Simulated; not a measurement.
# Pt8As16, a composed functional: a self-consistent calculation at fixed positions

Program: an electronic-structure code (development build), plane waves with its own PAW datasets. The cell is disordered. It was generated, and needn't be a real material.

## Input

Lengths are in Å, energies in eV and positions fractional. Keys for the starting density, mixing and convergence are left out.

```yaml
crystal:
  lattice:
    - [8.044158, 0.4528, 0.990163]
    - [0.66862, 7.210841, 0.105686]
    - [-0.395268, 0.664801, 8.325645]
  atoms:
    - { symbol: Pt, position: [0.282577, 0.711854, 0.654693] }
    - { symbol: Pt, position: [0.160867, 0.443189, 0.884678] }
    - { symbol: Pt, position: [0.623681, 0.541925, 0.82663] }
    - { symbol: Pt, position: [0.157723, 0.096996, 0.549007] }
    - { symbol: Pt, position: [0.444039, 0.253132, 0.402614] }
    - { symbol: Pt, position: [0.841757, 0.156887, 0.773295] }
    - { symbol: Pt, position: [0.57127, 0.935251, 0.778252] }
    - { symbol: Pt, position: [0.556487, 0.802413, 0.112903] }
    - { symbol: As, position: [0.976524, 0.446854, 0.605334] }
    - { symbol: As, position: [0.46578, 0.884577, 0.419983] }
    - { symbol: As, position: [0.590078, 0.540021, 0.502042] }
    - { symbol: As, position: [0.861945, 0.386394, 0.029273] }
    - { symbol: As, position: [0.628895, 0.137852, 0.035923] }
    - { symbol: As, position: [0.93165, 0.770277, 0.010839] }
    - { symbol: As, position: [0.849341, 0.574333, 0.290717] }
    - { symbol: As, position: [0.782038, 0.945713, 0.284296] }
    - { symbol: As, position: [0.080329, 0.27564, 0.250148] }
    - { symbol: As, position: [0.805884, 0.237227, 0.446811] }
    - { symbol: As, position: [0.443925, 0.298442, 0.718171] }
    - { symbol: As, position: [0.303472, 0.108151, 0.037687] }
    - { symbol: As, position: [0.26265, 0.762474, 0.981492] }
    - { symbol: As, position: [0.54925, 0.450147, 0.148576] }
    - { symbol: As, position: [0.972155, 0.809646, 0.52564] }
    - { symbol: As, position: [0.196248, 0.559077, 0.377684] }
kpoints:
  mp_grid: { grid: [3, 3, 2], shift: [0.0, 0.0, 0.0] }
magnetization:
  spin_polarized: false
scf:
  occupations: { method: fermi_dirac }
  lower_state_search: "off"
hamiltonian:
  pseudopotentials: { kind: paw }
  xc: { exchange: { b88: 0.23, pbe: 0.77 }, correlation: vwn5 }
basis:
  ecutwfc: 420
```

## Result

- Free energy: -179320.7905 eV per cell, -7471.6996 eV per atom (its zero depends on the PAW datasets)
- Energy extrapolated to zero smearing: -179320.5538 eV per cell
- Valence electrons: 384
- k-points at the start of the run: 10
- Spin: not polarised

Electrons near each atom are the smooth valence density's integral over a sphere (radii in Å: Pt 1.40, As 1.40). The spheres may overlap, only waves up to 11 Å⁻¹ are summed, and the values aren't ionic charges.

| Atom | Electrons |
|---|---|
| Pt 1 | 16.85 |
| Pt 2 | 16.86 |
| Pt 3 | 16.86 |
| Pt 4 | 16.80 |
| Pt 5 | 16.96 |
| Pt 6 | 16.80 |
| Pt 7 | 16.79 |
| Pt 8 | 17.01 |
| As 9 | 13.97 |
| As 10 | 13.96 |
| As 11 | 14.05 |
| As 12 | 14.05 |
| As 13 | 14.11 |
| As 14 | 13.80 |
| As 15 | 14.11 |
| As 16 | 14.04 |
| As 17 | 13.99 |
| As 18 | 14.03 |
| As 19 | 13.90 |
| As 20 | 13.90 |
| As 21 | 13.86 |
| As 22 | 14.12 |
| As 23 | 13.90 |
| As 24 | 13.92 |

Long-wave Fourier components of the smooth valence density, as its integral over the cell times exp(-iG·r), in electrons:

| h k l | d, Å | Re | Im |
|---|---|---|---|
| 0 0 1 | 8.309 | -7.27 | 0.16 |
| 1 0 0 | 8.009 | -19.7 | 14.7 |
| 0 1 0 | 7.140 | -21.9 | -11.7 |
| 1 0 1 | 5.969 | 1.02 | 10.8 |
| 1 1 0 | 5.753 | -8.69 | -6.03 |
| 0 1 1 | 5.639 | 2.93 | 6.39 |
| 1 0 -1 | 5.583 | -30.9 | 17.1 |
| 0 1 -1 | 5.216 | 0.59 | 8.46 |
| 1 1 1 | 4.998 | -15.9 | 25.4 |
| 1 -1 0 | 4.988 | -24.2 | 10.2 |
| 1 1 -1 | 4.501 | -11.4 | -26.2 |
| 1 -1 -1 | 4.302 | -5.88 | 18.0 |
| 1 -1 1 | 4.251 | -19.4 | -10.1 |
| 0 0 2 | 4.155 | 31.0 | 7.04 |

This state isn't known to be the ground state.
